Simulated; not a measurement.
# Ga2Y, PBE: a self-consistent calculation at fixed positions

Program: an electronic-structure code (development build), plane waves with its own PAW datasets. The cell matches entry 1523117 of the Crystallography Open Database, at 0.995 times its volume per atom.

## Input

Lengths are in Å, energies in eV and positions fractional. Keys for the starting density, mixing and convergence are left out.

```yaml
crystal:
  lattice:
    - [4.209631, 0.0, 0.0]
    - [-2.104815, 3.645648, 0.0]
    - [0.0, 0.0, 4.103816]
  atoms:
    - { symbol: Ga, position: [0.3333, 0.6667, 0.5] }
    - { symbol: Ga, position: [0.6666, 0.3333, 0.5] }
    - { symbol: "Y", position: [0.0, 0.0, 0.0] }
kpoints:
  mp_grid: { grid: [5, 5, 5], shift: [0.0, 0.0, 0.5] }
magnetization:
  spin_polarized: false
scf:
  occupations: { method: fermi_dirac }
  lower_state_search: "off"
hamiltonian:
  pseudopotentials: { kind: paw }
  xc: pbe
basis:
  ecutwfc: 420
```

## Result

- Free energy: -11416.7413 eV per cell, -3805.5804 eV per atom (its zero depends on the PAW datasets)
- Energy extrapolated to zero smearing: -11416.7250 eV per cell
- Valence electrons: 37
- k-points at the start of the run: 27
- Spin: not polarised

Electrons near each atom are the smooth valence density's integral over a sphere (radii in Å: Ga 1.40, Y 1.40). The spheres may overlap, only waves up to 11 Å⁻¹ are summed, and the values aren't ionic charges.

| Atom | Electrons |
|---|---|
| Ga 1 | 12.36 |
| Ga 2 | 12.36 |
| Y 3 | 8.84 |

Long-wave Fourier components of the smooth valence density, as its integral over the cell times exp(-iG·r), in electrons:

| h k l | d, Å | Re | Im |
|---|---|---|---|
| 0 0 1 | 4.104 | -13.9 | 0.00 |
| 0 1 0 | 3.646 | -3.71 | 0.00 |
| 1 0 0 | 3.646 | -3.71 | 0.00 |
| 1 -1 0 | 3.646 | -3.71 | 0.00 |
| 0 1 1 | 2.725 | 13.2 | 0.00 |
| 0 1 -1 | 2.725 | 13.2 | 0.00 |
| 1 0 1 | 2.725 | 13.2 | 0.00 |
| 1 0 -1 | 2.725 | 13.2 | 0.00 |
| 1 -1 1 | 2.725 | 13.2 | 0.00 |
| 1 -1 -1 | 2.725 | 13.2 | 0.00 |
| 1 1 0 | 2.105 | 17.4 | 0.00 |
| 1 -2 0 | 2.105 | 17.4 | 0.00 |
| 2 -1 0 | 2.105 | 17.4 | 0.01 |
| 0 0 2 | 2.052 | 17.1 | 0.00 |

This state isn't known to be the ground state.
